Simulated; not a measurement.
# Rh2FeC6O6, PBEsol: a self-consistent calculation at fixed positions

Program: an electronic-structure code (development build), plane waves with its own PAW datasets. The cell is a known structure type with other elements put in, at an estimated volume. It was generated, and needn't be a real material.

## Input

Lengths are in Å, energies in eV and positions fractional. Keys for the starting density, mixing and convergence are left out.

```yaml
crystal:
  lattice:
    - [0.0, 5.06446818, 5.06446818]
    - [5.06446818, 0.0, 5.06446818]
    - [5.06446818, 5.06446818, 0.0]
  atoms:
    - { symbol: Rh, position: [0.5, 0.5, 0.5] }
    - { symbol: Rh, position: [0.25, 0.25, 0.25] }
    - { symbol: Fe, position: [0.0, 0.0, 0.0] }
    - { symbol: C, position: [0.81, 0.19, 0.19] }
    - { symbol: C, position: [0.81, 0.19, 0.81] }
    - { symbol: C, position: [0.19, 0.81, 0.81] }
    - { symbol: C, position: [0.19, 0.81, 0.19] }
    - { symbol: C, position: [0.81, 0.81, 0.19] }
    - { symbol: C, position: [0.19, 0.19, 0.81] }
    - { symbol: O, position: [0.69, 0.31, 0.31] }
    - { symbol: O, position: [0.69, 0.31, 0.69] }
    - { symbol: O, position: [0.31, 0.69, 0.69] }
    - { symbol: O, position: [0.31, 0.69, 0.31] }
    - { symbol: O, position: [0.69, 0.69, 0.31] }
    - { symbol: O, position: [0.31, 0.31, 0.69] }
kpoints:
  mp_grid: { grid: [3, 3, 3], shift: [0.0, 0.0, 0.0] }
magnetization:
  spin_polarized: false
scf:
  occupations: { method: cold, width: 0.0682 }
  lower_state_search: "off"
hamiltonian:
  pseudopotentials: { kind: paw }
  xc: pbesol
basis:
  ecutwfc: 420
```

## Result

- Free energy: -21946.7140 eV per cell, -1463.1143 eV per atom (its zero depends on the PAW datasets)
- Energy extrapolated to zero smearing: -21946.7180 eV per cell
- Valence electrons: 110
- k-points at the start of the run: 4
- Spin: not polarised

Electrons near each atom are the smooth valence density's integral over a sphere (radii in Å: Rh 1.40, Fe 1.40, C 1.06, O 0.95). The spheres may overlap, only waves up to 11 Å⁻¹ are summed, and the values aren't ionic charges.

| Atom | Electrons |
|---|---|
| Rh 1 | 17.40 |
| Rh 2 | 15.80 |
| Fe 3 | 17.20 |
| C 4 | 4.46 |
| C 5 | 4.46 |
| C 6 | 4.46 |
| C 7 | 4.46 |
| C 8 | 4.46 |
| C 9 | 4.46 |
| O 10 | 5.99 |
| O 11 | 5.99 |
| O 12 | 5.99 |
| O 13 | 5.99 |
| O 14 | 5.99 |
| O 15 | 5.99 |

Long-wave Fourier components of the smooth valence density, as its integral over the cell times exp(-iG·r), in electrons:

| h k l | d, Å | Re | Im |
|---|---|---|---|
| 0 0 1 | 5.848 | -4.90 | -15.1 |
| 0 1 0 | 5.848 | -4.90 | -15.1 |
| 1 0 0 | 5.848 | -4.90 | -15.1 |
| 1 1 1 | 5.848 | -4.90 | 15.1 |
| 0 1 1 | 5.064 | 35.4 | 0.00 |
| 1 0 1 | 5.064 | 35.4 | 0.00 |
| 1 1 0 | 5.064 | 35.4 | 0.00 |
| 0 1 -1 | 3.581 | 30.3 | 0.00 |
| 1 0 -1 | 3.581 | 30.3 | 0.00 |
| 1 1 2 | 3.581 | 30.3 | 0.00 |
| 1 2 1 | 3.581 | 30.3 | 0.00 |
| 1 -1 0 | 3.581 | 30.3 | 0.00 |
| 2 1 1 | 3.581 | 30.3 | 0.00 |
| 0 1 2 | 3.054 | 1.51 | 10.9 |

This state isn't known to be the ground state.
